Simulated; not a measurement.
# Fe2O4Cr2, PBE +U: a self-consistent calculation at fixed positions

Program: an electronic-structure code (development build), plane waves with its own PAW datasets. The cell is a known structure type with other elements put in, at an estimated volume. It was generated, and needn't be a real material.

## Input

Lengths are in Å, energies in eV and positions fractional. Keys for the starting density, mixing and convergence are left out.

```yaml
crystal:
  lattice:
    - [3.05365938, 5.289085, 0.0]
    - [-1.52682969, 2.6445425, 0.0]
    - [-1.52682969, 0.88151045, 5.75812664]
  atoms:
    - { symbol: Fe, position: [0.25, 0.0, 0.5] }
    - { symbol: Fe, position: [0.75, 0.0, 0.5] }
    - { symbol: O, position: [0.052, 0.792, 0.312] }
    - { symbol: O, position: [0.552, 0.792, 0.312] }
    - { symbol: O, position: [0.448, 0.208, 0.688] }
    - { symbol: O, position: [0.948, 0.208, 0.688] }
    - { symbol: Cr, position: [0.0, 0.0, 0.0] }
    - { symbol: Cr, position: [0.5, 0.0, 0.0] }
kpoints:
  mp_grid: { grid: [4, 7, 3], shift: [0.5, 0.0, 0.0] }
magnetization:
  spin_polarized: true
scf:
  occupations: { method: fermi_dirac }
hamiltonian:
  pseudopotentials: { kind: paw }
  xc: pbe
  hubbard:
    projectors: all-electron-ortho-atomic
    sites:
      - { species: Cr, l: d, u: 4.13, j: 0.4 }
      - { species: Fe, l: d, u: 6.72, j: 0.9 }
basis:
  ecutwfc: 420
```

## Result

- Free energy: -17975.9704 eV per cell, -2246.9963 eV per atom (its zero depends on the PAW datasets)
- Energy extrapolated to zero smearing: -17975.9320 eV per cell
- Valence electrons: 84
- k-points at the start of the run: 42 (the crystal's symmetry wasn't imposed)
- Spin: collinear
- Total spin moment of the cell: about 8.5 μB

Electrons near each atom are the smooth valence density's integral over a sphere (radii in Å: Fe 1.40, O 0.95, Cr 1.40). The spheres may overlap, only waves up to 11 Å⁻¹ are summed, and the values aren't ionic charges. The spin moments are the program's own, from other spheres that don't overlap.

| Atom | Electrons | Spin moment, μB |
|---|---|---|
| Fe 1 | 15.52 | 3.93 |
| Fe 2 | 15.74 | 3.35 |
| O 3 | 5.81 | 0.20 |
| O 4 | 5.80 | 0.02 |
| O 5 | 5.81 | 0.09 |
| O 6 | 5.81 | 0.15 |
| Cr 7 | 14.00 | -2.70 |
| Cr 8 | 13.98 | 2.69 |

Long-wave Fourier components of the smooth valence density, as its integral over the cell times exp(-iG·r), in electrons:

| h k l | d, Å | Re | Im |
|---|---|---|---|
| 0 0 1 | 5.758 | -12.4 | 0.01 |
| 1 0 0 | 5.228 | 0.04 | 0.15 |
| 1 0 -1 | 4.200 | 0.01 | -0.19 |
| 1 0 1 | 3.608 | -0.01 | -0.16 |
| 1 1 0 | 2.952 | 0.03 | 0.25 |
| 1 1 1 | 2.952 | 0.03 | -0.20 |
| 0 0 2 | 2.879 | 27.6 | -0.01 |
| 1 0 -2 | 2.700 | -0.01 | 0.12 |
| 0 1 1 | 2.614 | 9.30 | 0.00 |
| 2 0 0 | 2.614 | 9.25 | 0.01 |
| 2 1 0 | 2.614 | 9.34 | 0.00 |
| 2 0 -1 | 2.529 | 40.9 | -0.01 |
| 0 1 0 | 2.529 | 41.2 | 0.00 |
| 2 1 1 | 2.529 | 41.0 | 0.00 |

This state isn't known to be the ground state.
